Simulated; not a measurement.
# ScCo3B2, a composed functional: a self-consistent calculation at fixed positions

Program: an electronic-structure code (development build), plane waves with its own PAW datasets. The cell is strained, with displaced atoms. It was generated, and needn't be a real material.

## Input

Lengths are in Å, energies in eV and positions fractional. Keys for the starting density, mixing and convergence are left out.

```yaml
crystal:
  lattice:
    - [4.759413, 0.040955, -0.006872]
    - [-2.344238, 4.189012, 0.004831]
    - [-0.004184, 0.000981, 2.900902]
  atoms:
    - { symbol: Sc, position: [0.003409, 0.995428, 0.999048] }
    - { symbol: Co, position: [0.507586, 0.0028, 0.50252] }
    - { symbol: Co, position: [0.499466, 0.506853, 0.488258] }
    - { symbol: Co, position: [0.002719, 0.506178, 0.503915] }
    - { symbol: B, position: [0.323645, 0.652478, 0.007575] }
    - { symbol: B, position: [0.657391, 0.321282, 0.997874] }
kpoints:
  mp_grid: { grid: [4, 4, 6], shift: [0.0, 0.5, 0.5] }
magnetization:
  spin_polarized: false
scf:
  occupations: { method: fermi_dirac }
  lower_state_search: "off"
hamiltonian:
  pseudopotentials: { kind: paw }
  xc:
    exchange: { pbe: { weight: 1.0, kappa: 1.151, mu: 0.1496 } }
    correlation: lda
basis:
  ecutwfc: 420
```

## Result

- Free energy: -17844.4738 eV per cell, -2974.0790 eV per atom (its zero depends on the PAW datasets)
- Energy extrapolated to zero smearing: -17844.4190 eV per cell
- Valence electrons: 68
- k-points at the start of the run: 48
- Spin: not polarised

Electrons near each atom are the smooth valence density's integral over a sphere (radii in Å: Sc 1.40, Co 1.39, B 1.15). The spheres may overlap, only waves up to 11 Å⁻¹ are summed, and the values aren't ionic charges.

| Atom | Electrons |
|---|---|
| Sc 1 | 9.79 |
| Co 2 | 17.67 |
| Co 3 | 17.77 |
| Co 4 | 17.71 |
| B 5 | 3.38 |
| B 6 | 3.32 |

Long-wave Fourier components of the smooth valence density, as its integral over the cell times exp(-iG·r), in electrons:

| h k l | d, Å | Re | Im |
|---|---|---|---|
| 0 1 0 | 4.209 | -8.47 | 0.99 |
| 1 0 0 | 4.173 | -8.43 | 0.09 |
| 1 -1 0 | 4.113 | -8.42 | 0.44 |
| 0 0 1 | 2.901 | -28.4 | -0.43 |
| 1 1 0 | 2.435 | -4.16 | 1.27 |
| 1 -2 0 | 2.399 | -4.22 | -0.82 |
| 0 1 1 | 2.389 | 15.2 | 0.14 |
| 0 1 -1 | 2.388 | 15.1 | -1.42 |
| 1 0 -1 | 2.384 | 15.2 | -1.43 |
| 1 0 1 | 2.380 | 15.1 | 0.50 |
| 2 -1 0 | 2.379 | -4.27 | -1.74 |
| 1 -1 -1 | 2.374 | 15.1 | 0.39 |
| 1 -1 1 | 2.367 | 15.2 | -2.05 |
| 0 2 0 | 2.104 | 33.6 | -1.88 |

This state isn't known to be the ground state.
